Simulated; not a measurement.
# NaLi5Sn4, PBE: a self-consistent calculation at fixed positions

Program: an electronic-structure code (development build), plane waves with its own PAW datasets. The cell is disordered. It was generated, and needn't be a real material.

## Input

Lengths are in Å, energies in eV and positions fractional. Keys for the starting density, mixing and convergence are left out.

```yaml
crystal:
  lattice:
    - [5.767151, 1.704774, -0.363025]
    - [-0.336178, 5.737918, 0.147154]
    - [0.042426, 0.24775, 6.773839]
  atoms:
    - { symbol: Na, position: [0.804298, 0.340925, 0.687403] }
    - { symbol: Li, position: [0.117773, 0.859928, 0.667812] }
    - { symbol: Li, position: [0.276611, 0.387681, 0.597714] }
    - { symbol: Sn, position: [0.106115, 0.890873, 0.125902] }
    - { symbol: Sn, position: [0.464443, 0.05518, 0.920745] }
    - { symbol: Li, position: [0.426176, 0.558749, 0.935132] }
    - { symbol: Sn, position: [0.528679, 0.932954, 0.514638] }
    - { symbol: Li, position: [0.709069, 0.217625, 0.230397] }
    - { symbol: Sn, position: [0.151536, 0.367707, 0.195705] }
    - { symbol: Li, position: [0.726067, 0.694317, 0.19406] }
kpoints:
  mp_grid: { grid: [3, 3, 3], shift: [0.5, 0.0, 0.5] }
magnetization:
  spin_polarized: false
scf:
  occupations: { method: fermi_dirac }
  lower_state_search: "off"
hamiltonian:
  pseudopotentials: { kind: paw }
  xc: pbe
basis:
  ecutwfc: 420
```

## Result

- Free energy: -26607.3809 eV per cell, -2660.7381 eV per atom (its zero depends on the PAW datasets)
- Energy extrapolated to zero smearing: -26607.3075 eV per cell
- Valence electrons: 80
- k-points at the start of the run: 14
- Spin: not polarised

Electrons near each atom are the smooth valence density's integral over a sphere (radii in Å: Na 1.40, Li 1.40, Sn 1.40). The spheres may overlap, only waves up to 11 Å⁻¹ are summed, and the values aren't ionic charges.

| Atom | Electrons |
|---|---|
| Na 1 | 8.25 |
| Li 2 | 2.51 |
| Li 3 | 2.64 |
| Sn 4 | 12.26 |
| Sn 5 | 12.31 |
| Li 6 | 2.74 |
| Sn 7 | 12.21 |
| Li 8 | 2.66 |
| Sn 9 | 12.26 |
| Li 10 | 2.69 |

Long-wave Fourier components of the smooth valence density, as its integral over the cell times exp(-iG·r), in electrons:

| h k l | d, Å | Re | Im |
|---|---|---|---|
| 0 0 1 | 6.754 | 8.41 | -6.05 |
| 1 0 0 | 5.860 | -6.26 | -10.3 |
| 0 1 0 | 5.587 | 15.6 | -6.02 |
| 1 1 0 | 4.602 | -13.2 | -3.29 |
| 1 0 -1 | 4.562 | 17.2 | 2.61 |
| 0 1 1 | 4.469 | 6.01 | 1.07 |
| 1 0 1 | 4.301 | -5.37 | -25.2 |
| 0 1 -1 | 4.157 | -0.80 | -3.66 |
| 1 1 1 | 3.828 | 9.08 | 7.16 |
| 1 1 -1 | 3.779 | -0.63 | 1.89 |
| 1 -1 0 | 3.649 | -15.9 | -1.02 |
| 0 0 2 | 3.377 | -0.57 | -17.3 |
| 1 -1 -1 | 3.331 | 0.29 | 1.52 |
| 1 -1 1 | 3.102 | 10.6 | -21.6 |

This state isn't known to be the ground state.
